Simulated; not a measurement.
# Pd2Y, r2SCAN: a self-consistent calculation at fixed positions

Program: an electronic-structure code (development build), plane waves with its own PAW datasets. The cell is disordered. It was generated, and needn't be a real material.

## Input

Lengths are in Å, energies in eV and positions fractional. Keys for the starting density, mixing and convergence are left out.

```yaml
crystal:
  lattice:
    - [4.040768, -0.312866, 0.566683]
    - [0.462624, 4.992544, 0.174573]
    - [-0.495744, 0.269369, 4.13517]
  atoms:
    - { symbol: Pd, position: [0.541643, 0.22964, 0.349625] }
    - { symbol: Pd, position: [0.053275, 0.873085, 0.267899] }
    - { symbol: "Y", position: [0.558614, 0.683399, 0.792858] }
kpoints:
  mp_grid: { grid: [5, 4, 4], shift: [0.0, 0.5, 0.5] }
magnetization:
  spin_polarized: false
scf:
  occupations: { method: fermi_dirac }
  lower_state_search: "off"
hamiltonian:
  pseudopotentials: { kind: paw }
  xc: r2scan
basis:
  ecutwfc: 500
```

## Result

- Free energy: -17831.5298 eV per cell, -5943.8433 eV per atom (its zero depends on the PAW datasets)
- Energy extrapolated to zero smearing: -17831.4964 eV per cell
- Valence electrons: 47
- k-points at the start of the run: 40
- Spin: not polarised

Electrons near each atom are the smooth valence density's integral over a sphere (radii in Å: Pd 1.40, Y 1.40). The spheres may overlap, only waves up to 11 Å⁻¹ are summed, and the values aren't ionic charges.

| Atom | Electrons |
|---|---|
| Pd 1 | 17.12 |
| Pd 2 | 17.18 |
| Y 3 | 8.64 |

Long-wave Fourier components of the smooth valence density, as its integral over the cell times exp(-iG·r), in electrons:

| h k l | d, Å | Re | Im |
|---|---|---|---|
| 0 1 0 | 4.997 | 9.41 | 2.96 |
| 0 0 1 | 4.157 | -8.16 | -19.1 |
| 1 0 0 | 4.091 | -6.68 | 1.48 |
| 0 1 1 | 3.343 | -8.70 | -4.52 |
| 1 1 0 | 3.195 | 12.8 | 12.1 |
| 1 -1 0 | 3.137 | 4.36 | -18.2 |
| 0 1 -1 | 3.067 | 3.31 | 18.6 |
| 1 0 1 | 2.936 | 0.97 | -7.13 |
| 1 0 -1 | 2.897 | 7.03 | 5.35 |
| 1 1 1 | 2.618 | 15.4 | -17.7 |
| 1 -1 -1 | 2.560 | 22.1 | 5.48 |
| 0 2 0 | 2.498 | -12.7 | 4.25 |
| 1 1 -1 | 2.456 | -17.6 | 2.20 |
| 1 -1 1 | 2.452 | -16.2 | 8.69 |

This state isn't known to be the ground state.
